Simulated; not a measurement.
# LaBi2Si2, a composed functional: a self-consistent calculation at fixed positions

Program: an electronic-structure code (development build), plane waves with its own PAW datasets. The cell is a known structure type with other elements put in, at an estimated volume, with no exact symmetry. It was generated, and needn't be a real material.

## Input

Lengths are in Å, energies in eV and positions fractional. Keys for the starting density, mixing and convergence are left out.

```yaml
crystal:
  lattice:
    - [-0.13316086, 4.80113263, 0.01415283]
    - [4.86193274, -0.13316086, 0.02307272]
    - [2.33778209, 2.31766682, -5.80946826]
  atoms:
    - { symbol: La, position: [0.993449, 0.01339, 0.995271] }
    - { symbol: Bi, position: [0.782838, 0.190566, 0.531072] }
    - { symbol: Bi, position: [0.240336, 0.745845, 0.502328] }
    - { symbol: Si, position: [0.406788, 0.38555, 0.184942] }
    - { symbol: Si, position: [0.636316, 0.627552, 0.734393] }
kpoints:
  mp_grid: { grid: [4, 4, 3], shift: [0.5, 0.0, 0.0] }
magnetization:
  spin_polarized: false
scf:
  occupations: { method: fermi_dirac, width: 0.1405 }
  lower_state_search: "off"
hamiltonian:
  pseudopotentials: { kind: paw }
  xc:
    exchange: { pbe: { weight: 1.0, kappa: 0.876, mu: 0.251 } }
    correlation: pbe
basis:
  ecutwfc: 420
```

## Result

- Free energy: -32472.1366 eV per cell, -6494.4273 eV per atom (its zero depends on the PAW datasets)
- Energy extrapolated to zero smearing: -32472.0216 eV per cell
- Valence electrons: 49
- k-points at the start of the run: 24
- Spin: not polarised

Electrons near each atom are the smooth valence density's integral over a sphere (radii in Å: La 1.40, Bi 1.40, Si 1.40). The spheres may overlap, only waves up to 11 Å⁻¹ are summed, and the values aren't ionic charges.

| Atom | Electrons |
|---|---|
| La 1 | 8.13 |
| Bi 2 | 12.97 |
| Bi 3 | 12.91 |
| Si 4 | 3.04 |
| Si 5 | 3.33 |

Long-wave Fourier components of the smooth valence density, as its integral over the cell times exp(-iG·r), in electrons:

| h k l | d, Å | Re | Im |
|---|---|---|---|
| 0 0 1 | 5.828 | -15.6 | 3.05 |
| 0 1 0 | 4.498 | 6.92 | 0.27 |
| 0 1 1 | 4.468 | 1.16 | -1.28 |
| 1 0 0 | 4.444 | 6.03 | 0.53 |
| 1 0 1 | 4.425 | -1.73 | 0.93 |
| 1 -1 0 | 3.510 | -8.77 | 5.08 |
| 1 1 1 | 3.322 | -10.1 | -0.24 |
| 0 1 -1 | 3.048 | 1.25 | -2.13 |
| 1 0 -1 | 3.028 | 4.42 | -0.49 |
| 0 1 2 | 3.020 | 4.77 | 0.38 |
| 1 -1 1 | 3.010 | 17.7 | -4.68 |
| 1 0 2 | 3.010 | 9.62 | -0.56 |
| 1 -1 -1 | 3.004 | 19.6 | -2.37 |
| 0 0 2 | 2.914 | 16.9 | -3.86 |

This state isn't known to be the ground state.
